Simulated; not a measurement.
# Ca2As4, r2SCAN: a self-consistent calculation at fixed positions

Program: an electronic-structure code (development build), plane waves with its own PAW datasets. The cell is a known structure type with other elements put in, at an estimated volume. It was generated, and needn't be a real material.

## Input

Lengths are in Å, energies in eV and positions fractional. Keys for the starting density, mixing and convergence are left out.

```yaml
crystal:
  lattice:
    - [5.632737, 0.0, 0.0]
    - [0.0, 6.507288, 0.0]
    - [0.0, 0.0, 3.217362]
  atoms:
    - { symbol: Ca, position: [0.0, 0.0, 0.0] }
    - { symbol: Ca, position: [0.5, 0.5, 0.5] }
    - { symbol: As, position: [0.1614, 0.3725, 0.0] }
    - { symbol: As, position: [0.8386, 0.6275, 0.0] }
    - { symbol: As, position: [0.6614, 0.1275, 0.5] }
    - { symbol: As, position: [0.3386, 0.8725, 0.5] }
kpoints:
  mp_grid: { grid: [3, 3, 6], shift: [0.5, 0.5, 0.5] }
magnetization:
  spin_polarized: false
scf:
  occupations: { method: fermi_dirac }
  lower_state_search: "off"
hamiltonian:
  pseudopotentials: { kind: paw }
  xc: r2scan
basis:
  ecutwfc: 500
```

## Result

- Free energy: -23100.5847 eV per cell, -3850.0975 eV per atom (its zero depends on the PAW datasets)
- Energy extrapolated to zero smearing: -23100.5319 eV per cell
- Valence electrons: 80
- k-points at the start of the run: 12
- Spin: not polarised

Electrons near each atom are the smooth valence density's integral over a sphere (radii in Å: Ca 1.40, As 1.40). The spheres may overlap, only waves up to 11 Å⁻¹ are summed, and the values aren't ionic charges.

| Atom | Electrons |
|---|---|
| Ca 1 | 9.03 |
| Ca 2 | 9.03 |
| As 3 | 14.18 |
| As 4 | 14.18 |
| As 5 | 14.18 |
| As 6 | 14.18 |

Long-wave Fourier components of the smooth valence density, as its integral over the cell times exp(-iG·r), in electrons:

| h k l | d, Å | Re | Im |
|---|---|---|---|
| 1 1 0 | 4.259 | -3.26 | 0.00 |
| 1 -1 0 | 4.259 | -3.26 | 0.00 |
| 0 2 0 | 3.254 | 10.7 | 0.00 |
| 0 1 1 | 2.884 | -16.4 | 0.00 |
| 0 1 -1 | 2.884 | -16.4 | 0.00 |
| 1 2 0 | 2.817 | 32.7 | 0.00 |
| 1 -2 0 | 2.817 | -32.7 | 0.00 |
| 2 0 0 | 2.816 | -6.41 | 0.00 |
| 1 0 1 | 2.794 | 30.9 | 0.00 |
| 1 0 -1 | 2.794 | 30.9 | 0.00 |
| 2 1 0 | 2.585 | -23.3 | 0.00 |
| 2 -1 0 | 2.585 | 23.3 | 0.00 |
| 1 1 1 | 2.567 | -21.9 | 0.00 |
| 1 1 -1 | 2.567 | -21.9 | 0.00 |

This state isn't known to be the ground state.
